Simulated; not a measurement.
# Au2ZrIn, a composed functional: a self-consistent calculation at fixed positions

Program: an electronic-structure code (development build), plane waves with its own PAW datasets. The cell is a known structure type with other elements put in, at an estimated volume, with no exact symmetry. It was generated, and needn't be a real material.

## Input

Lengths are in Å, energies in eV and positions fractional. Keys for the starting density, mixing and convergence are left out.

```yaml
crystal:
  lattice:
    - [0.00279015, 3.29541602, 3.29617127]
    - [3.29740942, 0.00123816, 3.29772326]
    - [3.29781337, 3.29737095, 0.00083522]
  atoms:
    - { symbol: Au, position: [0.289616, 0.248855, 0.230261] }
    - { symbol: Au, position: [0.737187, 0.781611, 0.75163] }
    - { symbol: Zr, position: [0.9759, 0.00753, 0.021309] }
    - { symbol: In, position: [0.514566, 0.503036, 0.438925] }
kpoints:
  mp_grid: { grid: [3, 3, 3], shift: [0, 0, 0] }
magnetization:
  spin_polarized: false
scf:
  occupations: { method: fermi_dirac }
hamiltonian:
  pseudopotentials: { kind: paw }
  xc: { preset: r2scan0, exx: 0.265 }
basis:
  ecutwfc: 500
```

## Result

The hybrid ran on the mesh above. Its free energy and density were then corrected to a 5×5×5 mesh, by adding the change that an r2SCAN run showed between the two meshes.

- Free energy: -36127.9965 eV per cell, -9031.9991 eV per atom (its zero depends on the PAW datasets)
- Valence electrons: 63
- k-points at the start of the run: 14
- Spin: not polarised

Electrons near each atom are the smooth valence density's integral over a sphere (radii in Å: Au 1.40, Zr 1.40, In 1.40). The spheres may overlap, only waves up to 11 Å⁻¹ are summed, and the values aren't ionic charges.

| Atom | Electrons |
|---|---|
| Au 1 | 18.17 |
| Au 2 | 18.16 |
| Zr 3 | 10.03 |
| In 4 | 11.71 |

Long-wave Fourier components of the smooth valence density, as its integral over the cell times exp(-iG·r), in electrons:

| h k l | d, Å | Re | Im |
|---|---|---|---|
| 1 1 1 | 3.808 | -1.45 | -2.65 |
| 0 0 1 | 3.807 | 0.84 | -4.30 |
| 0 1 0 | 3.806 | 1.21 | -0.44 |
| 1 0 0 | 3.804 | -6.24 | 2.36 |
| 1 1 0 | 3.296 | -10.4 | 4.36 |
| 0 1 1 | 3.296 | -11.0 | 2.70 |
| 1 0 1 | 3.296 | -11.0 | 3.17 |
| 1 1 2 | 2.332 | 26.3 | 1.70 |
| 1 2 1 | 2.332 | 26.9 | -2.71 |
| 0 1 -1 | 2.331 | 27.0 | -4.62 |
| 2 1 1 | 2.330 | 26.9 | -2.10 |
| 1 0 -1 | 2.330 | 26.2 | -3.96 |
| 1 -1 0 | 2.329 | 26.9 | 0.57 |
| 1 2 2 | 1.989 | 1.67 | -3.86 |

This state isn't known to be the ground state.
